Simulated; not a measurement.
# Ti10Rh2Sb4, r2SCAN: a self-consistent calculation at fixed positions

Program: an electronic-structure code (development build), plane waves with its own PAW datasets. The cell is a slab in vacuum. It was generated, and needn't be a real material.

## Input

Lengths are in Å, energies in eV and positions fractional. Keys for the starting density, mixing and convergence are left out.

```yaml
crystal:
  lattice:
    - [8.096815, 0.0, 0.0]
    - [-3.279926, 10.896578, 0.0]
    - [0.0, 0.0, 20.05930695]
  atoms:
    - { symbol: Ti, position: [0.858539, 0.262429, 0.42374345] }
    - { symbol: Ti, position: [0.760959, 0.657218, 0.51064276] }
    - { symbol: Ti, position: [0.162777, 0.717788, 0.42883036] }
    - { symbol: Ti, position: [0.354046, 0.924163, 0.53489537] }
    - { symbol: Ti, position: [0.355173, 0.605658, 0.5440488] }
    - { symbol: Ti, position: [0.97728, 0.474601, 0.55492195] }
    - { symbol: Ti, position: [0.806416, 0.985123, 0.49812487] }
    - { symbol: Ti, position: [0.203476, 0.147662, 0.48066049] }
    - { symbol: Ti, position: [0.613792, 0.208995, 0.57365822] }
    - { symbol: Ti, position: [0.586196, 0.398731, 0.47503579] }
    - { symbol: Rh, position: [0.120576, 0.723535, 0.57283415] }
    - { symbol: Rh, position: [0.049283, 0.88853, 0.47551769] }
    - { symbol: Sb, position: [0.521654, 0.809799, 0.44020518] }
    - { symbol: Sb, position: [0.196606, 0.402981, 0.46494855] }
    - { symbol: Sb, position: [0.474117, 0.166762, 0.44516598] }
    - { symbol: Sb, position: [0.940871, 0.199822, 0.57625655] }
kpoints:
  mp_grid: { grid: [3, 2, 1], shift: [0.5, 0.0, 0.0] }
magnetization:
  spin_polarized: false
scf:
  occupations: { method: fermi_dirac, width: 0.0465 }
  lower_state_search: "off"
hamiltonian:
  pseudopotentials: { kind: paw }
  xc: r2scan
efield:
  axis: 3
  dipole_correction: true
  amplitude: -0.209
basis:
  ecutwfc: 500
```

## Result

- Free energy: -63853.4668 eV per cell, -3990.8417 eV per atom (its zero depends on the PAW datasets)
- Energy extrapolated to zero smearing: -63853.3398 eV per cell
- Valence electrons: 214
- k-points at the start of the run: 4
- Spin: not polarised

Electrons near each atom are the smooth valence density's integral over a sphere (radii in Å: Ti 1.40, Rh 1.40, Sb 1.40). The spheres may overlap, only waves up to 11 Å⁻¹ are summed, and the values aren't ionic charges.

| Atom | Electrons |
|---|---|
| Ti 1 | 10.43 |
| Ti 2 | 10.39 |
| Ti 3 | 10.53 |
| Ti 4 | 10.55 |
| Ti 5 | 10.52 |
| Ti 6 | 10.48 |
| Ti 7 | 10.54 |
| Ti 8 | 10.85 |
| Ti 9 | 10.56 |
| Ti 10 | 10.57 |
| Rh 11 | 16.08 |
| Rh 12 | 16.16 |
| Sb 13 | 13.16 |
| Sb 14 | 13.19 |
| Sb 15 | 13.47 |
| Sb 16 | 13.17 |

Long-wave Fourier components of the smooth valence density, as its integral over the cell times exp(-iG·r), in electrons:

| h k l | d, Å | Re | Im |
|---|---|---|---|
| 0 0 1 | 20.059 | -200 | 0.08 |
| 0 1 0 | 10.897 | 7.37 | -0.17 |
| 0 0 2 | 10.030 | 161 | 1.10 |
| 0 1 1 | 9.575 | -8.31 | -4.94 |
| 0 1 -1 | 9.575 | -6.14 | 3.48 |
| 1 0 0 | 7.753 | 16.9 | -17.1 |
| 1 -1 0 | 7.405 | -30.0 | -3.47 |
| 0 1 2 | 7.380 | 9.64 | 10.9 |
| 0 1 -2 | 7.380 | 4.11 | -4.83 |
| 1 0 1 | 7.232 | -16.6 | 25.9 |
| 1 0 -1 | 7.232 | -13.3 | 6.80 |
| 1 -1 1 | 6.947 | 24.2 | -3.66 |
| 1 -1 -1 | 6.947 | 24.9 | 12.1 |
| 0 0 3 | 6.686 | -109 | -4.04 |

This state isn't known to be the ground state.
